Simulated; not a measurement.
# Sr2GaTaO6, PBE: a self-consistent calculation at fixed positions

Program: an electronic-structure code (development build), plane waves with its own PAW datasets. The cell is strained, with displaced atoms. It was generated, and needn't be a real material.

## Input

Lengths are in Å, energies in eV and positions fractional. Keys for the starting density, mixing and convergence are left out.

```yaml
crystal:
  lattice:
    - [-0.072892, 5.526148, 0.078387]
    - [5.624945, -0.072892, 0.133269]
    - [2.681671, 2.671129, -3.932687]
  atoms:
    - { symbol: Sr, position: [0.762789, 0.254611, 0.483455] }
    - { symbol: Sr, position: [0.241852, 0.759092, 0.485655] }
    - { symbol: Ga, position: [3.5e-05, 0.019889, 0.004675] }
    - { symbol: Ta, position: [0.507693, 0.484489, 0.005783] }
    - { symbol: O, position: [0.254574, 0.251262, 0.504797] }
    - { symbol: O, position: [0.75019, 0.758512, 0.495556] }
    - { symbol: O, position: [0.240662, 0.256829, 0.015395] }
    - { symbol: O, position: [0.25667, 0.782568, 0.00345] }
    - { symbol: O, position: [0.769336, 0.746401, 0.997982] }
    - { symbol: O, position: [0.738311, 0.238664, 0.973987] }
kpoints:
  mp_grid: { grid: [4, 4, 5], shift: [0.5, 0.5, 0.5] }
magnetization:
  spin_polarized: false
scf:
  occupations: { method: fermi_dirac, width: 0.0286 }
  lower_state_search: "off"
hamiltonian:
  pseudopotentials: { kind: paw }
  xc: pbe
basis:
  ecutwfc: 420
```

## Result

- Free energy: -24220.1379 eV per cell, -2422.0138 eV per atom (its zero depends on the PAW datasets)
- Energy extrapolated to zero smearing: -24220.1379 eV per cell
- Valence electrons: 82
- k-points at the start of the run: 40
- Spin: not polarised

Electrons near each atom are the smooth valence density's integral over a sphere (radii in Å: Sr 1.40, Ga 1.40, Ta 1.40, O 0.95). The spheres may overlap, only waves up to 11 Å⁻¹ are summed, and the values aren't ionic charges.

| Atom | Electrons |
|---|---|
| Sr 1 | 8.06 |
| Sr 2 | 8.05 |
| Ga 3 | 13.03 |
| Ta 4 | 11.89 |
| O 5 | 5.74 |
| O 6 | 5.73 |
| O 7 | 5.82 |
| O 8 | 5.70 |
| O 9 | 5.73 |
| O 10 | 5.80 |

Long-wave Fourier components of the smooth valence density, as its integral over the cell times exp(-iG·r), in electrons:

| h k l | d, Å | Re | Im |
|---|---|---|---|
| 0 1 0 | 4.717 | 3.01 | -2.19 |
| 1 0 0 | 4.620 | 2.60 | 0.35 |
| 0 1 1 | 4.511 | 2.76 | -2.02 |
| 1 0 1 | 4.497 | 0.02 | 0.15 |
| 0 0 1 | 4.034 | 16.6 | -1.51 |
| 1 -1 0 | 3.993 | 16.5 | -1.24 |
| 1 1 1 | 3.886 | 16.0 | -1.36 |
| 1 1 0 | 2.876 | 14.6 | -0.97 |
| 1 -1 1 | 2.857 | 14.6 | -1.24 |
| 1 -1 -1 | 2.820 | 14.3 | 0.01 |
| 0 2 1 | 2.809 | 14.7 | -0.84 |
| 2 0 1 | 2.761 | 14.4 | -0.72 |
| 1 1 2 | 2.727 | 13.2 | 1.60 |
| 0 1 -1 | 2.472 | 3.16 | -1.54 |

This state isn't known to be the ground state.
